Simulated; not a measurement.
# TlClO4, a composed functional: a self-consistent calculation at fixed positions

Program: an electronic-structure code (development build), plane waves with its own PAW datasets. The cell is a known structure type with other elements put in, at an estimated volume, with no exact symmetry. It was generated, and needn't be a real material.

## Input

Lengths are in Å, energies in eV and positions fractional. Keys for the starting density, mixing and convergence are left out.

```yaml
crystal:
  lattice:
    - [-0.00145888, 3.87805769, 3.87017312]
    - [3.87283226, -0.00792251, 3.87663675]
    - [3.86449435, 3.8761834, 0.0004154]
  atoms:
    - { symbol: Tl, position: [0.478937, 0.525633, 0.504536] }
    - { symbol: Cl, position: [0.995888, 0.989529, 0.009535] }
    - { symbol: O, position: [0.130569, 0.130933, 0.129904] }
    - { symbol: O, position: [0.621585, 0.121954, 0.129299] }
    - { symbol: O, position: [0.125623, 0.133477, 0.619069] }
    - { symbol: O, position: [0.121464, 0.63031, 0.125754] }
kpoints:
  mp_grid: { grid: [4, 4, 4], shift: [0.0, 0.0, 0.5] }
magnetization:
  spin_polarized: false
scf:
  occupations: { method: gaussian, width: 0.0426 }
  lower_state_search: "off"
hamiltonian:
  pseudopotentials: { kind: paw }
  xc: { exchange: r2scan, correlation: pbe }
basis:
  ecutwfc: 500
```

## Result

- Free energy: -14801.8987 eV per cell, -2466.9831 eV per atom (its zero depends on the PAW datasets)
- Energy extrapolated to zero smearing: -14801.8987 eV per cell
- Valence electrons: 44
- k-points at the start of the run: 32
- Spin: not polarised

Electrons near each atom are the smooth valence density's integral over a sphere (radii in Å: Tl 1.40, Cl 1.28, O 0.95). The spheres may overlap, only waves up to 11 Å⁻¹ are summed, and the values aren't ionic charges.

| Atom | Electrons |
|---|---|
| Tl 1 | 11.08 |
| Cl 2 | 7.39 |
| O 3 | 5.47 |
| O 4 | 5.55 |
| O 5 | 5.49 |
| O 6 | 5.63 |

Long-wave Fourier components of the smooth valence density, as its integral over the cell times exp(-iG·r), in electrons:

| h k l | d, Å | Re | Im |
|---|---|---|---|
| 0 1 0 | 4.483 | 2.64 | -5.81 |
| 1 0 0 | 4.473 | 2.57 | -8.69 |
| 1 1 1 | 4.471 | 2.32 | 8.39 |
| 0 0 1 | 4.470 | 2.22 | -7.78 |
| 1 0 1 | 3.881 | 12.4 | 0.77 |
| 1 1 0 | 3.873 | 12.0 | 0.07 |
| 0 1 1 | 3.869 | 12.5 | -1.60 |
| 0 1 -1 | 2.744 | 8.62 | 0.15 |
| 1 -1 0 | 2.744 | 8.42 | 1.68 |
| 1 2 1 | 2.740 | 8.54 | -0.49 |
| 2 1 1 | 2.739 | 8.69 | 0.97 |
| 1 1 2 | 2.737 | 8.70 | -0.27 |
| 1 0 -1 | 2.735 | 8.58 | 1.29 |
| 1 -1 1 | 2.342 | -8.45 | 3.30 |

This state isn't known to be the ground state.
